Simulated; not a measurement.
# F12Be5, a composed functional: a self-consistent calculation at fixed positions

Program: an electronic-structure code (development build), plane waves with its own PAW datasets. The cell is a crystal's, with a point defect. It was generated, and needn't be a real material.

## Input

Lengths are in Å, energies in eV and positions fractional. Keys for the starting density, mixing and convergence are left out.

```yaml
crystal:
  lattice:
    - [7.391982, 4.366254, 0.029283]
    - [-2.35298, 4.173971, 0.089092]
    - [-0.032735, 0.093712, 5.166623]
  atoms:
    - { symbol: F, position: [0.209524, 0.064863, 0.210791] }
    - { symbol: F, position: [0.715057, 0.56057, 0.225164] }
    - { symbol: F, position: [0.368992, 0.794914, 0.553342] }
    - { symbol: F, position: [0.866099, 0.275489, 0.557456] }
    - { symbol: F, position: [0.421295, 0.153286, 0.878014] }
    - { symbol: F, position: [0.928176, 0.662481, 0.878795] }
    - { symbol: F, position: [0.124537, 0.274553, 0.788403] }
    - { symbol: F, position: [0.630296, 0.781499, 0.798171] }
    - { symbol: F, position: [0.079227, 0.660348, 0.459372] }
    - { symbol: F, position: [0.576349, 0.156075, 0.448767] }
    - { symbol: F, position: [0.290869, 0.563418, 0.123171] }
    - { symbol: F, position: [0.787027, 0.053517, 0.137595] }
    - { symbol: Be, position: [0.738163, 0.248205, 0.343304] }
    - { symbol: Be, position: [0.999624, 0.46818, 0.678345] }
    - { symbol: Be, position: [0.500987, 0.981198, 0.670781] }
    - { symbol: Be, position: [0.258478, 0.271153, 0.993124] }
    - { symbol: Be, position: [0.763193, 0.76425, 0.996963] }
kpoints:
  mp_grid: { grid: [2, 4, 4], shift: [0.0, 0.0, 0.5] }
magnetization:
  spin_polarized: false
scf:
  occupations: { method: fermi_dirac }
  lower_state_search: "off"
hamiltonian:
  pseudopotentials: { kind: paw }
  xc: { exchange: { b88: 0.83, rpw86: 0.17 }, correlation: pbesol }
basis:
  ecutwfc: 420
```

## Result

- Free energy: -10229.9914 eV per cell, -601.7642 eV per atom (its zero depends on the PAW datasets)
- Energy extrapolated to zero smearing: -10229.7782 eV per cell
- Valence electrons: 94
- k-points at the start of the run: 16
- Spin: not polarised

Electrons near each atom are the smooth valence density's integral over a sphere (radii in Å: F 0.96, Be 1.31). The spheres may overlap, only waves up to 11 Å⁻¹ are summed, and the values aren't ionic charges.

| Atom | Electrons |
|---|---|
| F 1 | 6.57 |
| F 2 | 6.81 |
| F 3 | 6.55 |
| F 4 | 6.79 |
| F 5 | 6.80 |
| F 6 | 6.80 |
| F 7 | 6.81 |
| F 8 | 6.82 |
| F 9 | 6.56 |
| F 10 | 6.83 |
| F 11 | 6.54 |
| F 12 | 6.83 |
| Be 13 | 5.65 |
| Be 14 | 5.52 |
| Be 15 | 5.55 |
| Be 16 | 5.18 |
| Be 17 | 5.16 |

Long-wave Fourier components of the smooth valence density, as its integral over the cell times exp(-iG·r), in electrons:

| h k l | d, Å | Re | Im |
|---|---|---|---|
| 1 0 0 | 8.583 | 0.16 | 1.58 |
| 0 0 1 | 5.164 | 0.22 | 1.10 |
| 0 1 0 | 4.788 | 1.57 | -0.82 |
| 1 0 1 | 4.437 | 1.58 | -0.46 |
| 1 0 -1 | 4.412 | -1.50 | -1.82 |
| 2 0 0 | 4.292 | -10.1 | -0.04 |
| 1 1 0 | 4.218 | -12.3 | -0.61 |
| 1 -1 0 | 4.146 | -10.6 | 0.39 |
| 0 1 1 | 3.578 | -0.79 | 1.15 |
| 0 1 -1 | 3.447 | 0.25 | 0.89 |
| 1 1 1 | 3.326 | -7.08 | -13.4 |
| 2 0 1 | 3.311 | -13.7 | 25.7 |
| 2 0 -1 | 3.290 | -7.31 | -16.0 |
| 1 -1 -1 | 3.280 | 27.5 | 1.11 |

This state isn't known to be the ground state.
